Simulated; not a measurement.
# Ta6Tl2, PBE: a self-consistent calculation at fixed positions

Program: an electronic-structure code (development build), plane waves with its own PAW datasets. The cell is a known structure type with other elements put in, then strained and with its atoms displaced. It was generated, and needn't be a real material.

## Input

Lengths are in Å, energies in eV and positions fractional. Keys for the starting density, mixing and convergence are left out.

```yaml
crystal:
  lattice:
    - [5.310596, -0.0783, 0.002554]
    - [-0.0783, 5.469381, -0.029696]
    - [0.002554, -0.029696, 5.229706]
  atoms:
    - { symbol: Ta, position: [0.248836, 0.004568, 0.500232] }
    - { symbol: Ta, position: [0.502583, 0.742179, 0.006112] }
    - { symbol: Ta, position: [0.740849, 0.99963, 0.493742] }
    - { symbol: Ta, position: [0.499412, 0.240195, 0.006417] }
    - { symbol: Ta, position: [0.998965, 0.500205, 0.754589] }
    - { symbol: Ta, position: [0.005103, 0.504735, 0.25778] }
    - { symbol: Tl, position: [0.002925, 0.002329, 0.002691] }
    - { symbol: Tl, position: [0.50321, 0.51184, 0.497516] }
kpoints:
  mp_grid: { grid: [4, 4, 4], shift: [0.0, 0.0, 0.0] }
magnetization:
  spin_polarized: false
scf:
  occupations: { method: fermi_dirac, width: 0.1213 }
  lower_state_search: "off"
hamiltonian:
  pseudopotentials: { kind: paw }
  xc: pbe
basis:
  ecutwfc: 420
```

## Result

- Free energy: -82479.0595 eV per cell, -10309.8824 eV per atom (its zero depends on the PAW datasets)
- Energy extrapolated to zero smearing: -82478.8380 eV per cell
- Valence electrons: 104
- k-points at the start of the run: 36
- Spin: not polarised

Electrons near each atom are the smooth valence density's integral over a sphere (radii in Å: Ta 1.40, Tl 1.40). The spheres may overlap, only waves up to 11 Å⁻¹ are summed, and the values aren't ionic charges.

| Atom | Electrons |
|---|---|
| Ta 1 | 11.25 |
| Ta 2 | 11.21 |
| Ta 3 | 11.25 |
| Ta 4 | 11.19 |
| Ta 5 | 11.26 |
| Ta 6 | 11.28 |
| Tl 7 | 11.69 |
| Tl 8 | 11.71 |

Long-wave Fourier components of the smooth valence density, as its integral over the cell times exp(-iG·r), in electrons:

| h k l | d, Å | Re | Im |
|---|---|---|---|
| 0 1 0 | 5.467 | 0.16 | 0.69 |
| 1 0 0 | 5.309 | -0.53 | -0.13 |
| 0 0 1 | 5.229 | -0.21 | -1.53 |
| 1 -1 0 | 3.865 | 0.33 | 0.38 |
| 0 1 -1 | 3.800 | 0.48 | -0.20 |
| 0 1 1 | 3.758 | 0.96 | -0.88 |
| 1 1 0 | 3.755 | -0.50 | -0.64 |
| 1 0 1 | 3.727 | 0.76 | 0.48 |
| 1 0 -1 | 3.724 | 0.72 | -0.85 |
| 1 -1 1 | 3.121 | 0.69 | -0.63 |
| 1 -1 -1 | 3.096 | 0.00 | -0.19 |
| 1 1 -1 | 3.060 | -0.23 | 0.63 |
| 1 1 1 | 3.040 | 1.22 | 0.20 |
| 0 2 0 | 2.734 | 24.2 | -3.06 |

This state isn't known to be the ground state.
